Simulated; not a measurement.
# Pt2Sc4, PBE0: a self-consistent calculation at fixed positions

Program: an electronic-structure code (development build), plane waves with its own PAW datasets. The cell is a known structure type with other elements put in, then strained and with its atoms displaced. It was generated, and needn't be a real material.

## Input

Lengths are in Å, energies in eV and positions fractional. Keys for the starting density, mixing and convergence are left out.

```yaml
crystal:
  lattice:
    - [0.045848, 3.702645, 3.74486]
    - [3.833094, -0.018283, 3.80899]
    - [3.839646, 3.773327, -0.024834]
  atoms:
    - { symbol: Pt, position: [0.991388, 0.998721, 0.000487] }
    - { symbol: Pt, position: [0.244728, 0.268775, 0.216641] }
    - { symbol: Sc, position: [0.623956, 0.631388, 0.623004] }
    - { symbol: Sc, position: [0.136832, 0.622102, 0.629269] }
    - { symbol: Sc, position: [0.608576, 0.648452, 0.115475] }
    - { symbol: Sc, position: [0.613613, 0.136063, 0.615624] }
kpoints:
  mp_grid: { grid: [3, 3, 2], shift: [0, 0, 0] }
magnetization:
  spin_polarized: false
scf:
  occupations: { method: fermi_dirac }
hamiltonian:
  pseudopotentials: { kind: paw }
  xc: pbe0
basis:
  ecutwfc: 420
```

## Result

The hybrid ran on the mesh above. Its free energy and density were then corrected to a 4×4×4 mesh, by adding the change that a PBE run showed between the two meshes.

- Free energy: -33589.5129 eV per cell, -5598.2522 eV per atom (its zero depends on the PAW datasets)
- Valence electrons: 80
- k-points at the start of the run: 10
- Spin: not polarised

Electrons near each atom are the smooth valence density's integral over a sphere (radii in Å: Pt 1.40, Sc 1.40). The spheres may overlap, only waves up to 11 Å⁻¹ are summed, and the values aren't ionic charges.

| Atom | Electrons |
|---|---|
| Pt 1 | 16.81 |
| Pt 2 | 16.82 |
| Sc 3 | 9.85 |
| Sc 4 | 9.89 |
| Sc 5 | 9.84 |
| Sc 6 | 9.83 |

Long-wave Fourier components of the smooth valence density, as its integral over the cell times exp(-iG·r), in electrons:

| h k l | d, Å | Re | Im |
|---|---|---|---|
| 0 0 1 | 4.408 | 5.62 | -2.21 |
| 0 1 0 | 4.397 | 1.51 | -1.82 |
| 1 1 1 | 4.368 | 0.86 | 3.24 |
| 1 0 0 | 4.298 | 1.56 | -3.25 |
| 0 1 1 | 3.813 | 0.53 | -1.16 |
| 1 1 0 | 3.788 | -0.15 | 1.91 |
| 1 0 1 | 3.746 | 1.03 | -2.52 |
| 1 2 1 | 2.702 | 19.6 | -0.02 |
| 0 1 -1 | 2.696 | 19.3 | -1.18 |
| 1 1 2 | 2.691 | 19.0 | 3.40 |
| 1 0 -1 | 2.673 | 19.3 | -1.12 |
| 1 -1 0 | 2.654 | 19.1 | 3.25 |
| 2 1 1 | 2.633 | 18.9 | 4.88 |
| 1 2 2 | 2.305 | 16.4 | -13.8 |

This state isn't known to be the ground state.
